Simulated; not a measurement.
# Sc2Se6Ta2, a composed functional: a self-consistent calculation at fixed positions

Program: an electronic-structure code (development build), plane waves with its own PAW datasets. The cell is a known structure type with other elements put in, at an estimated volume. It was generated, and needn't be a real material.

## Input

Lengths are in Å, energies in eV and positions fractional. Keys for the starting density, mixing and convergence are left out.

```yaml
crystal:
  lattice:
    - [6.82859, 0.0, 0.0]
    - [-3.414295, 5.913732, 0.0]
    - [0.0, 0.0, 5.729392]
  atoms:
    - { symbol: Sc, position: [0.3333, 0.6667, 0.75] }
    - { symbol: Sc, position: [0.6666, 0.3333, 0.25] }
    - { symbol: Se, position: [0.1686, 0.3372, 0.25] }
    - { symbol: Se, position: [0.8314, 0.1686, 0.75] }
    - { symbol: Se, position: [0.6628, 0.8314, 0.25] }
    - { symbol: Se, position: [0.8314, 0.6628, 0.75] }
    - { symbol: Se, position: [0.1686, 0.8314, 0.25] }
    - { symbol: Se, position: [0.3372, 0.1686, 0.75] }
    - { symbol: Ta, position: [0.0, 0.0, 0.0] }
    - { symbol: Ta, position: [0.0, 0.0, 0.5] }
kpoints:
  mp_grid: { grid: [3, 3, 3], shift: [0.0, 0.0, 0.5] }
magnetization:
  spin_polarized: false
scf:
  occupations: { method: fermi_dirac, width: 0.0138 }
  lower_state_search: "off"
hamiltonian:
  pseudopotentials: { kind: paw }
  xc: { exchange: r2scan, correlation: pbesol }
basis:
  ecutwfc: 500
```

## Result

- Free energy: -57110.4165 eV per cell, -5711.0417 eV per atom (its zero depends on the PAW datasets)
- Energy extrapolated to zero smearing: -57110.4130 eV per cell
- Valence electrons: 144
- k-points at the start of the run: 8
- Spin: not polarised

Electrons near each atom are the smooth valence density's integral over a sphere (radii in Å: Sc 1.40, Se 1.40, Ta 1.40). The spheres may overlap, only waves up to 11 Å⁻¹ are summed, and the values aren't ionic charges.

| Atom | Electrons |
|---|---|
| Sc 1 | 9.04 |
| Sc 2 | 9.04 |
| Se 3 | 15.36 |
| Se 4 | 15.36 |
| Se 5 | 15.36 |
| Se 6 | 15.36 |
| Se 7 | 15.36 |
| Se 8 | 15.36 |
| Ta 9 | 11.68 |
| Ta 10 | 11.68 |

Long-wave Fourier components of the smooth valence density, as its integral over the cell times exp(-iG·r), in electrons:

| h k l | d, Å | Re | Im |
|---|---|---|---|
| 1 0 0 | 5.914 | 25.4 | 0.00 |
| 1 -1 0 | 5.914 | 25.4 | 0.00 |
| 0 1 0 | 5.914 | 25.4 | 0.00 |
| 1 0 1 | 4.115 | -9.82 | 0.00 |
| 1 0 -1 | 4.115 | 9.82 | 0.00 |
| 1 -1 1 | 4.115 | 9.82 | 0.00 |
| 1 -1 -1 | 4.115 | -9.82 | 0.00 |
| 0 1 1 | 4.115 | 9.81 | 0.00 |
| 0 1 -1 | 4.115 | -9.81 | 0.00 |
| 2 -1 0 | 3.414 | 4.99 | 0.01 |
| 1 1 0 | 3.414 | 4.99 | 0.00 |
| 1 -2 0 | 3.414 | 4.99 | 0.00 |
| 2 0 0 | 2.957 | -25.6 | 0.00 |
| 2 -2 0 | 2.957 | -25.6 | 0.00 |

This state isn't known to be the ground state.
